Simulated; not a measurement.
# Ta3Se6Pb3, r2SCAN: a self-consistent calculation at fixed positions

Program: an electronic-structure code (development build), plane waves with its own PAW datasets. The cell is a slab in vacuum. It was generated, and needn't be a real material.

## Input

Lengths are in Å, energies in eV and positions fractional. Keys for the starting density, mixing and convergence are left out.

```yaml
crystal:
  lattice:
    - [3.385741, 0.0, 0.0]
    - [-0.061047, 9.285349, 0.0]
    - [0.0, 0.0, 24.11496954]
  atoms:
    - { symbol: Ta, position: [0.325175, 0.506902, 0.40423592] }
    - { symbol: Ta, position: [0.794226, 0.498631, 0.52222938] }
    - { symbol: Ta, position: [0.317918, 0.487209, 0.64752184] }
    - { symbol: Se, position: [0.85793, 0.318255, 0.36049299] }
    - { symbol: Se, position: [0.301805, 0.288527, 0.48230215] }
    - { symbol: Se, position: [0.758663, 0.316194, 0.60939987] }
    - { symbol: Se, position: [0.846817, 0.6968, 0.36240128] }
    - { symbol: Se, position: [0.310677, 0.681762, 0.47841299] }
    - { symbol: Se, position: [0.79355, 0.668773, 0.60684294] }
    - { symbol: Pb, position: [0.821175, 0.982686, 0.35247816] }
    - { symbol: Pb, position: [0.33877, 0.983004, 0.4779068] }
    - { symbol: Pb, position: [0.724418, 0.989863, 0.61028324] }
kpoints:
  mp_grid: { grid: [5, 2, 1], shift: [0.0, 0.0, 0.0] }
magnetization:
  spin_polarized: false
scf:
  occupations: { method: gaussian, width: 0.0173 }
  lower_state_search: "off"
hamiltonian:
  pseudopotentials: { kind: paw }
  xc: r2scan
efield:
  axis: 3
  dipole_correction: true
basis:
  ecutwfc: 500
```

## Result

- Free energy: -98467.9361 eV per cell, -8205.6613 eV per atom (its zero depends on the PAW datasets)
- Energy extrapolated to zero smearing: -98467.9361 eV per cell
- Valence electrons: 177
- k-points at the start of the run: 6
- Spin: not polarised

Electrons near each atom are the smooth valence density's integral over a sphere (radii in Å: Ta 1.40, Se 1.40, Pb 1.40). The spheres may overlap, only waves up to 11 Å⁻¹ are summed, and the values aren't ionic charges.

| Atom | Electrons |
|---|---|
| Ta 1 | 11.15 |
| Ta 2 | 11.11 |
| Ta 3 | 11.18 |
| Se 4 | 15.05 |
| Se 5 | 15.09 |
| Se 6 | 15.31 |
| Se 7 | 15.16 |
| Se 8 | 15.37 |
| Se 9 | 15.27 |
| Pb 10 | 11.95 |
| Pb 11 | 11.97 |
| Pb 12 | 11.89 |

Long-wave Fourier components of the smooth valence density, as its integral over the cell times exp(-iG·r), in electrons:

| h k l | d, Å | Re | Im |
|---|---|---|---|
| 0 0 1 | 24.115 | -140 | -7.65 |
| 0 0 2 | 12.057 | 55.9 | 7.52 |
| 0 1 0 | 9.285 | -32.4 | 1.94 |
| 0 1 1 | 8.665 | 29.1 | -8.30 |
| 0 1 -1 | 8.665 | 23.3 | 4.98 |
| 0 0 3 | 8.038 | 20.8 | -0.19 |
| 0 1 2 | 7.357 | -15.4 | 6.86 |
| 0 1 -2 | 7.357 | -7.59 | -5.18 |
| 0 1 3 | 6.077 | -0.41 | 1.32 |
| 0 1 -3 | 6.077 | -5.63 | -0.65 |
| 0 0 4 | 6.029 | -46.7 | -5.05 |
| 0 1 4 | 5.056 | 9.80 | -7.94 |
| 0 1 -4 | 5.056 | 10.4 | 4.88 |
| 0 0 5 | 4.823 | 19.5 | -1.39 |

This state isn't known to be the ground state.
